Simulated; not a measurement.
# Ni8Yb2Si2, PBE: a self-consistent calculation at fixed positions

Program: an electronic-structure code (development build), plane waves with its own PAW datasets. The cell is a known structure type with other elements put in, then strained and with its atoms displaced. It was generated, and needn't be a real material.

## Input

Lengths are in Å, energies in eV and positions fractional. Keys for the starting density, mixing and convergence are left out.

```yaml
crystal:
  lattice:
    - [5.341728, 0.06087, 0.144424]
    - [-2.618149, 4.33853, -0.117643]
    - [0.201408, -0.073157, 7.419792]
  atoms:
    - { symbol: Ni, position: [0.288876, 0.637644, 0.026983] }
    - { symbol: Ni, position: [0.630025, 0.330767, 0.011917] }
    - { symbol: Yb, position: [0.00748, 0.939291, 0.018317] }
    - { symbol: Ni, position: [0.515683, 0.054921, 0.273247] }
    - { symbol: Ni, position: [0.523518, 0.53556, 0.289931] }
    - { symbol: Ni, position: [0.95114, 0.479881, 0.276821] }
    - { symbol: Ni, position: [0.967896, 0.47785, 0.679135] }
    - { symbol: Ni, position: [0.503388, 0.498088, 0.694915] }
    - { symbol: Ni, position: [0.480696, 0.057536, 0.674591] }
    - { symbol: Si, position: [0.294551, 0.638935, 0.509675] }
    - { symbol: Si, position: [0.662662, 0.334759, 0.471249] }
    - { symbol: Yb, position: [0.018384, 0.986205, 0.506128] }
kpoints:
  mp_grid: { grid: [4, 4, 3], shift: [0.5, 0.0, 0.0] }
magnetization:
  spin_polarized: false
scf:
  occupations: { method: fermi_dirac }
  lower_state_search: "off"
hamiltonian:
  pseudopotentials: { kind: paw }
  xc: pbe
basis:
  ecutwfc: 420
```

## Result

- Free energy: -75578.9129 eV per cell, -6298.2427 eV per atom (its zero depends on the PAW datasets)
- Energy extrapolated to zero smearing: -75578.6737 eV per cell
- Valence electrons: 200
- k-points at the start of the run: 24
- Spin: not polarised

Electrons near each atom are the smooth valence density's integral over a sphere (radii in Å: Ni 1.38, Yb 1.40, Si 1.40). The spheres may overlap, only waves up to 11 Å⁻¹ are summed, and the values aren't ionic charges.

| Atom | Electrons |
|---|---|
| Ni 1 | 17.43 |
| Ni 2 | 17.56 |
| Yb 3 | 22.02 |
| Ni 4 | 18.28 |
| Ni 5 | 18.15 |
| Ni 6 | 18.30 |
| Ni 7 | 18.20 |
| Ni 8 | 18.08 |
| Ni 9 | 18.32 |
| Si 10 | 4.69 |
| Si 11 | 6.10 |
| Yb 12 | 22.21 |

Long-wave Fourier components of the smooth valence density, as its integral over the cell times exp(-iG·r), in electrons:

| h k l | d, Å | Re | Im |
|---|---|---|---|
| 0 0 1 | 7.410 | -3.31 | -9.87 |
| 1 0 0 | 4.603 | -9.29 | 2.98 |
| 1 -1 0 | 4.504 | -8.04 | -28.9 |
| 0 1 0 | 4.367 | -15.3 | -4.73 |
| 1 0 1 | 3.974 | 2.23 | -3.02 |
| 1 -1 1 | 3.950 | -2.18 | 2.34 |
| 1 0 -1 | 3.849 | -8.85 | -5.15 |
| 0 1 -1 | 3.798 | -11.4 | 6.36 |
| 1 -1 -1 | 3.755 | -6.53 | -5.42 |
| 0 1 1 | 3.728 | -2.61 | 8.04 |
| 0 0 2 | 3.705 | -2.38 | -29.2 |
| 1 -1 2 | 2.945 | 31.6 | 5.29 |
| 1 0 2 | 2.938 | 35.7 | -12.7 |
| 0 1 -2 | 2.855 | 39.1 | 11.7 |

This state isn't known to be the ground state.
